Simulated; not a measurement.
# Ni2C2O6, PBE0: a self-consistent calculation at fixed positions

Program: an electronic-structure code (development build), plane waves with its own PAW datasets. The cell is strained, with displaced atoms. It was generated, and needn't be a real material.

## Input

Lengths are in Å, energies in eV and positions fractional. Keys for the starting density, mixing and convergence are left out.

```yaml
crystal:
  lattice:
    - [4.665694, 0.044785, 0.00174]
    - [-2.294062, 3.957836, 0.043094]
    - [-2.318066, 1.358415, 4.899139]
  atoms:
    - { symbol: Ni, position: [0.011408, 0.006908, 0.003318] }
    - { symbol: Ni, position: [0.509293, 0.503425, 0.510116] }
    - { symbol: C, position: [0.242106, 0.750072, 0.742229] }
    - { symbol: C, position: [0.752701, 0.259971, 0.246355] }
    - { symbol: O, position: [0.969204, 0.480101, 0.747945] }
    - { symbol: O, position: [0.534259, 0.756536, 0.749006] }
    - { symbol: O, position: [0.251268, 0.032548, 0.751726] }
    - { symbol: O, position: [0.029691, 0.525627, 0.259346] }
    - { symbol: O, position: [0.469136, 0.254701, 0.245815] }
    - { symbol: O, position: [0.74359, 0.958706, 0.252624] }
kpoints:
  mp_grid: { grid: [3, 3, 2], shift: [0, 0, 0] }
magnetization:
  spin_polarized: false
scf:
  occupations: { method: cold, width: 0.1982 }
hamiltonian:
  pseudopotentials: { kind: paw }
  xc: pbe0
basis:
  ecutwfc: 420
```

## Result

The hybrid ran on the mesh above. Its free energy and density were then corrected to a 5×5×4 mesh, by adding the change that a PBE run showed between the two meshes.

- Free energy: -15576.1911 eV per cell, -1557.6191 eV per atom (its zero depends on the PAW datasets)
- Valence electrons: 80
- k-points at the start of the run: 10
- Spin: not polarised

Electrons near each atom are the smooth valence density's integral over a sphere (radii in Å: Ni 1.38, C 1.06, O 0.95). The spheres may overlap, only waves up to 11 Å⁻¹ are summed, and the values aren't ionic charges.

| Atom | Electrons |
|---|---|
| Ni 1 | 17.46 |
| Ni 2 | 17.58 |
| C 3 | 5.80 |
| C 4 | 5.70 |
| O 5 | 6.04 |
| O 6 | 5.94 |
| O 7 | 5.99 |
| O 8 | 6.02 |
| O 9 | 5.97 |
| O 10 | 5.92 |

Long-wave Fourier components of the smooth valence density, as the integral over the cell of the density times exp(-iG·r), in electrons:

| h k l | d, Å | Re | Im |
|---|---|---|---|
| 0 0 1 | 4.885 | -0.37 | 0.68 |
| 1 0 0 | 3.923 | -0.14 | -0.05 |
| 1 -1 -1 | 3.861 | 0.01 | -0.45 |
| 0 1 0 | 3.819 | -0.25 | 0.14 |
| 1 0 -1 | 3.533 | 17.8 | -0.87 |
| 0 1 1 | 3.530 | 18.3 | -2.01 |
| 1 -1 0 | 3.489 | 18.4 | -1.31 |
| 1 0 1 | 2.735 | 33.7 | -2.53 |
| 1 -1 -2 | 2.713 | 34.1 | 1.81 |
| 0 1 -1 | 2.666 | 34.4 | -0.48 |
| 0 0 2 | 2.442 | -1.78 | -1.96 |
| 0 1 2 | 2.385 | 0.05 | 0.30 |
| 1 0 -2 | 2.363 | 0.02 | -1.84 |
| 1 -1 1 | 2.350 | 0.81 | 0.11 |

This state isn't known to be the ground state. Spin polarisation was switched off, and a magnetic state may lie much lower.
